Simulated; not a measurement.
# La2S2F2, a composed functional: a self-consistent calculation at fixed positions

Program: an electronic-structure code (development build), plane waves with its own PAW datasets. The cell is a known structure type with other elements put in, at an estimated volume, with no exact symmetry. It was generated, and needn't be a real material.

## Input

Lengths are in Å, energies in eV and positions fractional. Keys for the starting density, mixing and convergence are left out.

```yaml
crystal:
  lattice:
    - [4.11228029, 0.00443631, -0.04412872]
    - [0.00443631, 3.97060484, -0.06355473]
    - [-0.07643295, -0.11008139, 7.21188287]
  atoms:
    - { symbol: La, position: [0.228591, 0.229172, 0.239372] }
    - { symbol: La, position: [0.747867, 0.739613, 0.774099] }
    - { symbol: S, position: [0.260601, 0.255373, 0.661591] }
    - { symbol: S, position: [0.758902, 0.737872, 0.335034] }
    - { symbol: F, position: [0.738888, 0.256553, 0.998578] }
    - { symbol: F, position: [0.241383, 0.764102, 0.001145] }
kpoints:
  mp_grid: { grid: [5, 5, 3], shift: [0.0, 0.5, 0.0] }
magnetization:
  spin_polarized: false
scf:
  occupations: { method: fermi_dirac }
  lower_state_search: "off"
hamiltonian:
  pseudopotentials: { kind: paw }
  xc: { exchange: { slater: 0.25, pbe: 0.75 }, correlation: lda }
basis:
  ecutwfc: 420
```

## Result

- Free energy: -15960.1749 eV per cell, -2660.0291 eV per atom (its zero depends on the PAW datasets)
- Energy extrapolated to zero smearing: -15960.1749 eV per cell
- Valence electrons: 48
- k-points at the start of the run: 38
- Spin: not polarised

Electrons near each atom are the smooth valence density's integral over a sphere (radii in Å: La 1.40, S 1.32, F 0.96). The spheres may overlap, only waves up to 11 Å⁻¹ are summed, and the values aren't ionic charges.

| Atom | Electrons |
|---|---|
| La 1 | 8.12 |
| La 2 | 8.11 |
| S 3 | 5.44 |
| S 4 | 5.45 |
| F 5 | 6.72 |
| F 6 | 6.72 |

Long-wave Fourier components of the smooth valence density, as its integral over the cell times exp(-iG·r), in electrons:

| h k l | d, Å | Re | Im |
|---|---|---|---|
| 0 0 1 | 7.208 | 9.87 | -0.13 |
| 1 0 0 | 4.112 | 0.60 | 0.04 |
| 0 1 0 | 3.969 | 0.23 | 0.00 |
| 1 0 -1 | 3.605 | 4.29 | 1.67 |
| 0 0 2 | 3.604 | -1.56 | 0.82 |
| 1 0 1 | 3.539 | -4.26 | -0.65 |
| 0 1 -1 | 3.524 | 4.49 | 1.36 |
| 0 1 1 | 3.432 | -3.41 | -0.39 |
| 1 1 0 | 2.858 | -1.52 | -1.07 |
| 1 -1 0 | 2.853 | 1.70 | -1.96 |
| 1 0 -2 | 2.739 | 5.19 | -0.18 |
| 0 1 -2 | 2.711 | 5.34 | 0.21 |
| 1 1 -1 | 2.691 | 12.8 | -0.22 |
| 1 0 2 | 2.682 | -5.90 | 0.17 |

This state isn't known to be the ground state.
